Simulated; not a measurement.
# YV2O8K3, a composed functional +U: a self-consistent calculation at fixed positions

Program: an electronic-structure code (development build), plane waves with its own PAW datasets. The cell is strained, with displaced atoms. It was generated, and needn't be a real material.

## Input

Lengths are in Å, energies in eV and positions fractional. Keys for the starting density, mixing and convergence are left out.

```yaml
crystal:
  lattice:
    - [5.9874533, 0.02644365, 0.11372504]
    - [-2.97082577, 5.28036955, -0.05889672]
    - [0.14733909, -0.00304316, 7.6950165]
  atoms:
    - { symbol: "Y", position: [0.99584675, 0.99477998, 0.50004793] }
    - { symbol: V, position: [0.67240342, 0.3362391, 0.7355028], spin: 2.0 }
    - { symbol: V, position: [0.32625217, 0.66345818, 0.25873075], spin: 2.0 }
    - { symbol: O, position: [0.65847711, 0.3389882, 0.96863545] }
    - { symbol: O, position: [0.30718679, 0.64720302, 0.04622684] }
    - { symbol: O, position: [0.34548654, 0.17311006, 0.66704248] }
    - { symbol: O, position: [0.81238923, 0.17034901, 0.67925027] }
    - { symbol: O, position: [0.8129734, 0.64567808, 0.68356578] }
    - { symbol: O, position: [0.16160215, 0.33768123, 0.32985498] }
    - { symbol: O, position: [0.17262258, 0.83148461, 0.33958991] }
    - { symbol: O, position: [0.64092399, 0.83638522, 0.33843571] }
    - { symbol: K, position: [0.68371805, 0.33156712, 0.29520551] }
    - { symbol: K, position: [0.33384739, 0.67024578, 0.72497347] }
    - { symbol: K, position: [0.00740976, 0.99083591, 0.99438461] }
kpoints:
  mp_grid: { grid: [4, 4, 3], shift: [0.0, 0.5, 0.5] }
magnetization:
  spin_polarized: true
scf:
  occupations: { method: gaussian, width: 0.0218 }
hamiltonian:
  pseudopotentials: { kind: paw }
  xc: { exchange: rpbe, correlation: lyp }
  hubbard:
    projectors: all-electron-ortho-atomic
    sites: [{ species: V, l: d, u_eff: 2.03 }]
basis:
  ecutwfc: 420
```

## Result

- Free energy: -18891.9693 eV per cell, -1349.4264 eV per atom (its zero depends on the PAW datasets)
- Energy extrapolated to zero smearing: -18891.9693 eV per cell
- Valence electrons: 112
- k-points at the start of the run: 24
- Spin: collinear, with every site's spin moment under 0.01 μB

Electrons near each atom are the smooth valence density's integral over a sphere (radii in Å: Y 1.40, V 1.40, O 0.95, K 1.40). The spheres may overlap, only waves up to 11 Å⁻¹ are summed, and the values aren't ionic charges.

| Atom | Electrons |
|---|---|
| Y 1 | 9.03 |
| V 2 | 14.65 |
| V 3 | 14.37 |
| O 4 | 5.60 |
| O 5 | 5.72 |
| O 6 | 5.70 |
| O 7 | 5.82 |
| O 8 | 5.77 |
| O 9 | 5.70 |
| O 10 | 5.75 |
| O 11 | 5.71 |
| K 12 | 7.86 |
| K 13 | 7.85 |
| K 14 | 7.78 |

Long-wave Fourier components of the smooth valence density, as its integral over the cell times exp(-iG·r), in electrons:

| h k l | d, Å | Re | Im |
|---|---|---|---|
| 0 0 1 | 7.691 | -12.1 | 0.59 |
| 0 1 0 | 5.293 | -4.56 | -0.20 |
| 1 0 0 | 5.229 | -3.15 | 0.00 |
| 1 -1 0 | 5.190 | -5.97 | -0.74 |
| 1 0 1 | 4.392 | -23.0 | -2.54 |
| 1 -1 1 | 4.371 | 13.2 | 1.19 |
| 0 1 -1 | 4.362 | -23.5 | 0.71 |
| 0 1 1 | 4.358 | 9.27 | 0.65 |
| 1 0 -1 | 4.260 | 13.6 | -0.07 |
| 1 -1 -1 | 4.237 | -22.8 | -1.81 |
| 0 0 2 | 3.845 | -24.3 | 1.67 |
| 1 0 2 | 3.148 | 18.4 | 0.09 |
| 1 -1 2 | 3.141 | 16.8 | -2.00 |
| 0 1 -2 | 3.113 | 20.3 | -1.16 |

This state isn't known to be the ground state.
